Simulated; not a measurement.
# Ge2Lu2HgAu, PBE: a self-consistent calculation at fixed positions

Program: an electronic-structure code (development build), plane waves with its own PAW datasets. The cell is a crystal's, with a point defect. It was generated, and needn't be a real material.

## Input

Lengths are in Å, energies in eV and positions fractional. Keys for the starting density, mixing and convergence are left out.

```yaml
crystal:
  lattice:
    - [4.429551, 0.00749, -0.008891]
    - [-2.208289, 3.885019, 0.011879]
    - [-0.014449, 0.013948, 7.290925]
  atoms:
    - { symbol: Ge, position: [0.287393, 0.689495, 0.251415] }
    - { symbol: Ge, position: [0.688228, 0.292432, 0.789275] }
    - { symbol: Lu, position: [0.961642, 0.022061, 0.975037] }
    - { symbol: Lu, position: [0.959869, 0.03479, 0.504305] }
    - { symbol: Hg, position: [0.404042, 0.640386, 0.728022] }
    - { symbol: Au, position: [0.649965, 0.402759, 0.194056] }
kpoints:
  mp_grid: { grid: [5, 5, 3], shift: [0.5, 0.5, 0.5] }
magnetization:
  spin_polarized: false
scf:
  occupations: { method: fermi_dirac }
  lower_state_search: "off"
hamiltonian:
  pseudopotentials: { kind: paw }
  xc: pbe
basis:
  ecutwfc: 420
```

## Result

- Free energy: -65018.9388 eV per cell, -10836.4898 eV per atom (its zero depends on the PAW datasets)
- Energy extrapolated to zero smearing: -65018.8827 eV per cell
- Valence electrons: 117
- k-points at the start of the run: 38
- Spin: not polarised

Electrons near each atom are the smooth valence density's integral over a sphere (radii in Å: Ge 1.40, Lu 1.40, Hg 1.40, Au 1.40). The spheres may overlap, only waves up to 11 Å⁻¹ are summed, and the values aren't ionic charges.

| Atom | Electrons |
|---|---|
| Ge 1 | 13.02 |
| Ge 2 | 13.26 |
| Lu 3 | 23.04 |
| Lu 4 | 22.86 |
| Hg 5 | 18.95 |
| Au 6 | 18.00 |

Long-wave Fourier components of the smooth valence density, as its integral over the cell times exp(-iG·r), in electrons:

| h k l | d, Å | Re | Im |
|---|---|---|---|
| 0 0 1 | 7.291 | 6.28 | 5.61 |
| 0 1 0 | 3.889 | 10.4 | -3.93 |
| 1 0 0 | 3.855 | 10.5 | 12.0 |
| 1 -1 0 | 3.844 | 19.2 | 16.5 |
| 0 0 2 | 3.645 | -7.28 | -2.57 |
| 0 1 1 | 3.437 | -0.61 | 0.78 |
| 0 1 -1 | 3.426 | -5.36 | -11.0 |
| 1 0 -1 | 3.410 | 0.60 | 9.06 |
| 1 -1 -1 | 3.408 | 13.5 | -14.1 |
| 1 0 1 | 3.405 | -4.79 | 4.79 |
| 1 -1 1 | 3.393 | -16.4 | -4.98 |
| 0 1 2 | 2.665 | 52.2 | 0.33 |
| 0 1 -2 | 2.655 | 46.0 | -20.2 |
| 1 -1 -2 | 2.652 | 43.2 | 9.82 |

This state isn't known to be the ground state.
